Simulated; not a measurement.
# P3SiLu, a composed functional: a self-consistent calculation at fixed positions

Program: an electronic-structure code (development build), plane waves with its own PAW datasets. The cell is a known structure type with other elements put in, then strained and with its atoms displaced. It was generated, and needn't be a real material.

## Input

Lengths are in Å, energies in eV and positions fractional. Keys for the starting density, mixing and convergence are left out.

```yaml
crystal:
  lattice:
    - [4.50281, 0.01315, -0.005546]
    - [0.01315, 4.476629, -0.006386]
    - [-0.005546, -0.006386, 4.523787]
  atoms:
    - { symbol: P, position: [0.021371, 0.504048, 0.525196] }
    - { symbol: P, position: [0.487757, 0.015366, 0.481668] }
    - { symbol: P, position: [0.493595, 0.521552, 0.974593] }
    - { symbol: Si, position: [0.505791, 0.461631, 0.47264] }
    - { symbol: Lu, position: [0.000523, 0.000152, 0.987126] }
kpoints:
  mp_grid: { grid: [2, 2, 2], shift: [0, 0, 0] }
magnetization:
  spin_polarized: false
scf:
  occupations: { method: fermi_dirac }
hamiltonian:
  pseudopotentials: { kind: paw }
  xc:
    exchange: pbe
    correlation: pbe
    exx: { coeff: 0.39, omega: 0.142 }
basis:
  ecutwfc: 420
```

## Result

The hybrid ran on the mesh above. Its free energy and density were then corrected to a 4×4×4 mesh, by adding the change that a PBE run showed between the two meshes.

- Free energy: -17637.3028 eV per cell, -3527.4606 eV per atom (its zero depends on the PAW datasets)
- Valence electrons: 44
- k-points at the start of the run: 8
- Spin: not polarised

Electrons near each atom are the smooth valence density's integral over a sphere (radii in Å: P 1.39, Si 1.40, Lu 1.40). The spheres may overlap, only waves up to 11 Å⁻¹ are summed, and the values aren't ionic charges.

| Atom | Electrons |
|---|---|
| P 1 | 4.67 |
| P 2 | 4.79 |
| P 3 | 4.66 |
| Si 4 | 4.31 |
| Lu 5 | 22.56 |

Long-wave Fourier components of the smooth valence density, as its integral over the cell times exp(-iG·r), in electrons:

| h k l | d, Å | Re | Im |
|---|---|---|---|
| 0 0 1 | 4.524 | 15.0 | 1.96 |
| 1 0 0 | 4.503 | 14.9 | -0.83 |
| 0 1 0 | 4.477 | 15.1 | -0.35 |
| 1 0 -1 | 3.195 | 16.8 | -1.67 |
| 1 0 1 | 3.187 | 16.8 | 2.13 |
| 0 1 -1 | 3.187 | 16.9 | -0.02 |
| 1 1 0 | 3.184 | 16.8 | 0.42 |
| 0 1 1 | 3.178 | 16.6 | 1.57 |
| 1 -1 0 | 3.165 | 16.7 | -0.26 |
| 1 1 -1 | 2.608 | 18.6 | -1.96 |
| 1 1 1 | 2.599 | 18.6 | 0.67 |
| 1 -1 1 | 2.594 | 18.4 | 1.76 |
| 1 -1 -1 | 2.593 | 18.6 | -0.84 |
| 0 0 2 | 2.262 | 16.2 | 2.50 |

This state isn't known to be the ground state.
